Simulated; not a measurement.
# Te4Au2I2, PBE: a self-consistent calculation at fixed positions

Program: an electronic-structure code (development build), plane waves with its own PAW datasets. The cell is strained, with displaced atoms. It was generated, and needn't be a real material.

## Input

Lengths are in Å, energies in eV and positions fractional. Keys for the starting density, mixing and convergence are left out.

```yaml
crystal:
  lattice:
    - [3.996022, 0.034606, -0.045989]
    - [0.107325, 12.186783, -0.208174]
    - [-0.053756, -0.07846, 4.518544]
  atoms:
    - { symbol: Te, position: [0.485181, 0.088537, 0.2556] }
    - { symbol: Te, position: [0.504267, 0.410393, 0.205161] }
    - { symbol: Te, position: [0.553878, 0.921268, 0.819794] }
    - { symbol: Te, position: [0.50465, 0.58512, 0.810916] }
    - { symbol: Au, position: [0.936268, 0.989146, 0.466535] }
    - { symbol: Au, position: [0.023746, 0.503794, 0.513862] }
    - { symbol: I, position: [0.984432, 0.261189, 0.723697] }
    - { symbol: I, position: [0.98764, 0.748076, 0.306126] }
kpoints:
  mp_grid: { grid: [5, 2, 4], shift: [0.5, 0.0, 0.0] }
magnetization:
  spin_polarized: false
scf:
  occupations: { method: gaussian, width: 0.1295 }
  lower_state_search: "off"
hamiltonian:
  pseudopotentials: { kind: paw }
  xc: pbe
basis:
  ecutwfc: 420
```

## Result

- Free energy: -69242.8876 eV per cell, -8655.3609 eV per atom (its zero depends on the PAW datasets)
- Energy extrapolated to zero smearing: -69242.8843 eV per cell
- Valence electrons: 136
- k-points at the start of the run: 22
- Spin: not polarised

Electrons near each atom are the smooth valence density's integral over a sphere (radii in Å: Te 1.40, Au 1.40, I 1.40). The spheres may overlap, only waves up to 11 Å⁻¹ are summed, and the values aren't ionic charges.

| Atom | Electrons |
|---|---|
| Te 1 | 14.24 |
| Te 2 | 14.08 |
| Te 3 | 14.17 |
| Te 4 | 14.14 |
| Au 5 | 18.22 |
| Au 6 | 18.08 |
| I 7 | 15.09 |
| I 8 | 15.08 |

Long-wave Fourier components of the smooth valence density, as its integral over the cell times exp(-iG·r), in electrons:

| h k l | d, Å | Re | Im |
|---|---|---|---|
| 0 1 0 | 12.180 | -1.04 | 0.54 |
| 0 2 0 | 6.090 | 29.8 | 2.69 |
| 0 0 1 | 4.516 | -23.8 | -2.71 |
| 0 1 -1 | 4.282 | -3.87 | 4.99 |
| 0 1 1 | 4.188 | -0.11 | -6.01 |
| 0 3 0 | 4.060 | 4.42 | 3.74 |
| 1 0 0 | 3.995 | 6.93 | 8.99 |
| 1 1 0 | 3.815 | -4.02 | 11.6 |
| 1 -1 0 | 3.777 | 0.71 | 6.84 |
| 0 2 -1 | 3.688 | -13.9 | 3.17 |
| 0 2 1 | 3.570 | -16.0 | 0.91 |
| 1 2 0 | 3.366 | -21.3 | 5.91 |
| 1 -2 0 | 3.315 | -12.1 | -0.25 |
| 0 3 -1 | 3.072 | 56.0 | 4.79 |

This state isn't known to be the ground state.
